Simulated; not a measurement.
# DyO4H4, r2SCAN: a self-consistent calculation at fixed positions

Program: an electronic-structure code (development build), plane waves with its own PAW datasets. The system is an isolated atom, molecule or cluster in a periodic box.

## Input

Lengths are in Å, energies in eV and positions fractional. Keys for the starting density, mixing and convergence are left out.

```yaml
crystal:
  lattice:
    - [12.683642, 0.0, 0.0]
    - [0.0, 12.683642, 0.0]
    - [0.0, 0.0, 12.683642]
  atoms:
    - { symbol: Dy, position: [0.5, 0.5, 0.5], spin: 5 }
    - { symbol: O, position: [0.688512194, 0.5, 0.5] }
    - { symbol: H, position: [0.720837295, 0.5, 0.569380704] }
    - { symbol: O, position: [0.5, 0.688512194, 0.5] }
    - { symbol: H, position: [0.5, 0.720837295, 0.569380704] }
    - { symbol: O, position: [0.311487806, 0.5, 0.5] }
    - { symbol: H, position: [0.279162705, 0.5, 0.569380704] }
    - { symbol: O, position: [0.5, 0.311487806, 0.5] }
    - { symbol: H, position: [0.5, 0.279162705, 0.569380704] }
kpoints:
  mp_grid: { grid: [1, 1, 1], shift: [0.0, 0.0, 0.0] }
magnetization:
  spin_polarized: true
scf:
  occupations: { method: fermi_dirac }
hamiltonian:
  pseudopotentials: { kind: paw }
  xc: r2scan
basis:
  ecutwfc: 500
```

## Result

- Free energy: -12954.6566 eV per cell, -1439.4063 eV per atom (its zero depends on the PAW datasets)
- Energy extrapolated to zero smearing: -12954.6011 eV per cell
- Valence electrons: 48
- k-points at the start of the run: 1 (the crystal's symmetry wasn't imposed)
- Spin: collinear
- Total spin moment of the cell: about 6.0 μB

Electrons near each atom are the smooth valence density's integral over a sphere (radii in Å: Dy 1.40, O 0.95, H 0.66). The spheres may overlap, only waves up to 11 Å⁻¹ are summed, and the values aren't ionic charges. The spin moments are the program's own, from other spheres that don't overlap.

| Atom | Electrons | Spin moment, μB |
|---|---|---|
| Dy 1 | 17.53 | 4.80 |
| O 2 | 5.72 | 0.11 |
| H 3 | 1.05 | 0.00 |
| O 4 | 5.72 | 0.11 |
| H 5 | 1.05 | 0.00 |
| O 6 | 5.72 | 0.11 |
| H 7 | 1.05 | 0.00 |
| O 8 | 5.72 | 0.11 |
| H 9 | 1.05 | 0.00 |

Long-wave Fourier components of the smooth valence density, as its integral over the cell times exp(-iG·r), in electrons:

| h k l | d, Å | Re | Im |
|---|---|---|---|
| 0 0 1 | 12.684 | -46.7 | 1.22 |
| 0 1 0 | 12.684 | -37.6 | 0.00 |
| 1 0 0 | 12.684 | -37.6 | 0.00 |
| 0 1 1 | 8.969 | 36.6 | -0.76 |
| 0 1 -1 | 8.969 | 36.6 | 0.76 |
| 1 0 1 | 8.969 | 36.6 | -0.76 |
| 1 0 -1 | 8.969 | 36.6 | 0.76 |
| 1 1 0 | 8.969 | 27.7 | 0.00 |
| 1 -1 0 | 8.969 | 27.7 | 0.00 |
| 1 1 1 | 7.323 | -27.1 | 0.32 |
| 1 1 -1 | 7.323 | -27.1 | -0.32 |
| 1 -1 1 | 7.323 | -27.1 | 0.32 |
| 1 -1 -1 | 7.323 | -27.1 | -0.32 |
| 0 0 2 | 6.342 | 43.0 | -2.09 |

This state isn't known to be the ground state.
